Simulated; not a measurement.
# F6AsKPr2Pb6, r2SCAN: a self-consistent calculation at fixed positions

Program: an electronic-structure code (development build), plane waves with its own PAW datasets. The cell is a stack of two films. It was generated, and needn't be a real material.

## Input

Lengths are in Å, energies in eV and positions fractional. Keys for the starting density, mixing and convergence are left out.

```yaml
crystal:
  lattice:
    - [4.974653, -0.018957, -0.104117]
    - [-0.315071, -4.866452, 0.111202]
    - [-0.324598, -0.32637, 15.127485]
  atoms:
    - { symbol: F, position: [0.544955, 0.886129, 0.100196] }
    - { symbol: F, position: [0.470498, 0.529706, 0.207364] }
    - { symbol: F, position: [0.142403, 0.858144, 0.199072] }
    - { symbol: F, position: [0.990366, 0.324457, 0.147975] }
    - { symbol: F, position: [0.062725, 0.768609, 0.036687] }
    - { symbol: F, position: [0.406117, 0.413799, 0.0366] }
    - { symbol: As, position: [0.228602, 0.57965, 0.138789] }
    - { symbol: K, position: [0.725441, 0.046291, 0.271672] }
    - { symbol: Pr, position: [0.59652, 0.06267, 0.569571] }
    - { symbol: Pr, position: [0.553476, 0.039899, 0.885298] }
    - { symbol: Pb, position: [0.062903, 0.532171, 0.575742] }
    - { symbol: Pb, position: [0.088699, 0.564598, 0.878038] }
    - { symbol: Pb, position: [0.101615, 0.016211, 0.411802] }
    - { symbol: Pb, position: [0.122868, 0.02266, 0.725921] }
    - { symbol: Pb, position: [0.576354, 0.509071, 0.403654] }
    - { symbol: Pb, position: [0.606918, 0.54099, 0.723508] }
kpoints:
  mp_grid: { grid: [4, 4, 2], shift: [0.0, 0.5, 0.0] }
magnetization:
  spin_polarized: false
scf:
  occupations: { method: fermi_dirac, width: 0.0109 }
  lower_state_search: standard
hamiltonian:
  pseudopotentials: { kind: paw }
  xc: r2scan
basis:
  ecutwfc: 500
```

## Result

- Free energy: -96686.0785 eV per cell, -6042.8799 eV per atom (its zero depends on the PAW datasets)
- Energy extrapolated to zero smearing: -96686.0724 eV per cell
- Valence electrons: 176
- k-points at the start of the run: 16
- Spin: not polarised

Electrons near each atom are the smooth valence density's integral over a sphere (radii in Å: F 0.96, As 1.40, K 1.40, Pr 1.40, Pb 1.40). The spheres may overlap, only waves up to 11 Å⁻¹ are summed, and the values aren't ionic charges.

| Atom | Electrons |
|---|---|
| F 1 | 6.67 |
| F 2 | 6.93 |
| F 3 | 6.78 |
| F 4 | 6.81 |
| F 5 | 6.69 |
| F 6 | 6.67 |
| As 7 | 16.65 |
| K 8 | 7.94 |
| Pr 9 | 10.41 |
| Pr 10 | 10.32 |
| Pb 11 | 12.07 |
| Pb 12 | 12.04 |
| Pb 13 | 12.07 |
| Pb 14 | 12.11 |
| Pb 15 | 12.04 |
| Pb 16 | 12.10 |

Long-wave Fourier components of the smooth valence density, as its integral over the cell times exp(-iG·r), in electrons:

| h k l | d, Å | Re | Im |
|---|---|---|---|
| 0 0 1 | 15.107 | 4.30 | -4.84 |
| 0 0 2 | 7.553 | -6.33 | -18.1 |
| 0 0 3 | 5.036 | -18.7 | -14.1 |
| 1 0 0 | 4.963 | 0.44 | -19.3 |
| 0 1 0 | 4.864 | -12.1 | 13.1 |
| 1 0 -1 | 4.771 | 5.29 | -19.0 |
| 0 1 1 | 4.690 | -4.74 | 14.2 |
| 1 0 1 | 4.660 | -7.31 | -13.2 |
| 0 1 -1 | 4.573 | -14.0 | 8.98 |
| 1 0 -2 | 4.225 | 14.1 | 0.02 |
| 0 1 2 | 4.173 | 3.72 | 12.2 |
| 1 0 2 | 4.074 | -11.6 | -6.92 |
| 0 1 -2 | 4.011 | -11.1 | -13.6 |
| 0 0 4 | 3.777 | -21.8 | 12.2 |

This state isn't known to be the ground state.
